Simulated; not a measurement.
# NbKO3, PBE0: a self-consistent calculation at fixed positions

Program: an electronic-structure code (development build), plane waves with its own PAW datasets. The cell is strained, with displaced atoms. It was generated, and needn't be a real material.

## Input

Lengths are in Å, energies in eV and positions fractional. Keys for the starting density, mixing and convergence are left out.

```yaml
crystal:
  lattice:
    - [-2.899981, 0.023318, 2.889253]
    - [0.071058, -4.04026, 0.038395]
    - [2.968941, -0.078624, 2.957935]
  atoms:
    - { symbol: Nb, position: [0.016034, 0.020214, 0.07003], spin: 1.0 }
    - { symbol: K, position: [0.5103, 0.441747, 0.483193] }
    - { symbol: O, position: [0.001067, 0.485816, 0.012118] }
    - { symbol: O, position: [0.024171, 0.063818, 0.5268] }
    - { symbol: O, position: [0.543504, 0.011088, 0.08902] }
kpoints:
  mp_grid: { grid: [3, 3, 3], shift: [0, 0, 0] }
magnetization:
  spin_polarized: true
scf:
  occupations: { method: fermi_dirac, width: 0.1336 }
hamiltonian:
  pseudopotentials: { kind: paw }
  xc: pbe0
basis:
  ecutwfc: 420
```

## Result

The hybrid ran on the mesh above. Its free energy and density were then corrected to a 5×5×4 mesh, by adding the change that a PBE run showed between the two meshes.

- Free energy: -7799.1114 eV per cell, -1559.8223 eV per atom (its zero depends on the PAW datasets)
- Valence electrons: 40
- k-points at the start of the run: 14
- Spin: collinear, with every site's spin moment under 0.01 μB

Electrons near each atom are the smooth valence density's integral over a sphere (radii in Å: Nb 1.40, K 1.40, O 0.95). The spheres may overlap, only waves up to 11 Å⁻¹ are summed, and the values aren't ionic charges.

| Atom | Electrons |
|---|---|
| Nb 1 | 11.70 |
| K 2 | 7.96 |
| O 3 | 5.77 |
| O 4 | 5.74 |
| O 5 | 5.76 |

Long-wave Fourier components of the smooth valence density, as the integral over the cell of the density times exp(-iG·r), in electrons:

| h k l | d, Å | Re | Im |
|---|---|---|---|
| 0 0 1 | 4.189 | 5.92 | -6.73 |
| 1 0 0 | 4.093 | 7.50 | 0.18 |
| 0 1 0 | 4.038 | 7.29 | -6.26 |
| 0 1 1 | 2.964 | 5.18 | -1.55 |
| 1 0 -1 | 2.933 | 6.55 | 0.32 |
| 1 0 1 | 2.923 | 7.56 | 1.28 |
| 1 -1 0 | 2.891 | 6.25 | 0.62 |
| 1 1 0 | 2.858 | 5.85 | -1.17 |
| 0 1 -1 | 2.854 | 5.82 | 5.52 |
| 1 -1 -1 | 2.413 | -9.82 | 1.60 |
| 1 1 1 | 2.388 | -8.69 | 0.77 |
| 1 -1 1 | 2.347 | -9.19 | 2.19 |
| 1 1 -1 | 2.335 | -9.66 | 0.31 |
| 0 0 2 | 2.094 | 13.4 | -6.92 |

This state isn't known to be the ground state.
